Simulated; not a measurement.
# Na2H2, PBE: a self-consistent calculation at fixed positions

Program: an electronic-structure code (development build), plane waves with its own PAW datasets. The cell is strained, with displaced atoms. It was generated, and needn't be a real material.

## Input

Lengths are in Å, energies in eV and positions fractional. Keys for the starting density, mixing and convergence are left out.

```yaml
crystal:
  lattice:
    - [-2.365806, 4.836792, 2.447594]
    - [2.425055, 0.006865, 2.493114]
    - [2.441889, 2.461422, -0.009969]
  atoms:
    - { symbol: Na, position: [0.009651, 0.010378, 0.995723] }
    - { symbol: Na, position: [0.494312, 0.499061, 0.033991] }
    - { symbol: H, position: [0.277726, 0.760166, 0.490448] }
    - { symbol: H, position: [0.742576, 0.24225, 0.508799] }
kpoints:
  mp_grid: { grid: [3, 6, 6], shift: [0.5, 0.0, 0.5] }
magnetization:
  spin_polarized: false
scf:
  occupations: { method: fermi_dirac }
  lower_state_search: "off"
hamiltonian:
  pseudopotentials: { kind: paw }
  xc: pbe
basis:
  ecutwfc: 420
```

## Result

- Free energy: -3005.3092 eV per cell, -751.3273 eV per atom (its zero depends on the PAW datasets)
- Energy extrapolated to zero smearing: -3005.3092 eV per cell
- Valence electrons: 20
- k-points at the start of the run: 54
- Spin: not polarised

Electrons near each atom are the smooth valence density's integral over a sphere (radii in Å: Na 1.40, H 0.66). The spheres may overlap, only waves up to 11 Å⁻¹ are summed, and the values aren't ionic charges.

| Atom | Electrons |
|---|---|
| Na 1 | 8.24 |
| Na 2 | 8.29 |
| H 3 | 0.62 |
| H 4 | 0.62 |

Long-wave Fourier components of the smooth valence density, as its integral over the cell times exp(-iG·r), in electrons:

| h k l | d, Å | Re | Im |
|---|---|---|---|
| 1 0 0 | 5.581 | -0.25 | -0.74 |
| 0 1 0 | 2.996 | 0.08 | -0.47 |
| 1 0 1 | 2.968 | 0.18 | 0.95 |
| 0 1 1 | 2.942 | 0.13 | 1.10 |
| 0 0 1 | 2.852 | 11.3 | -1.21 |
| 1 1 1 | 2.837 | 11.3 | -1.65 |
| 1 -1 0 | 2.825 | 11.4 | 0.31 |
| 2 0 0 | 2.790 | 11.4 | -0.13 |
| 1 1 0 | 2.486 | 13.5 | -0.61 |
| 2 0 1 | 2.438 | 13.3 | -1.59 |
| 1 -1 -1 | 2.418 | 13.2 | 1.24 |
| 1 0 -1 | 2.255 | 0.33 | -1.94 |
| 2 1 1 | 2.252 | 0.20 | -0.16 |
| 2 -1 0 | 2.217 | 0.17 | -0.71 |

This state isn't known to be the ground state.
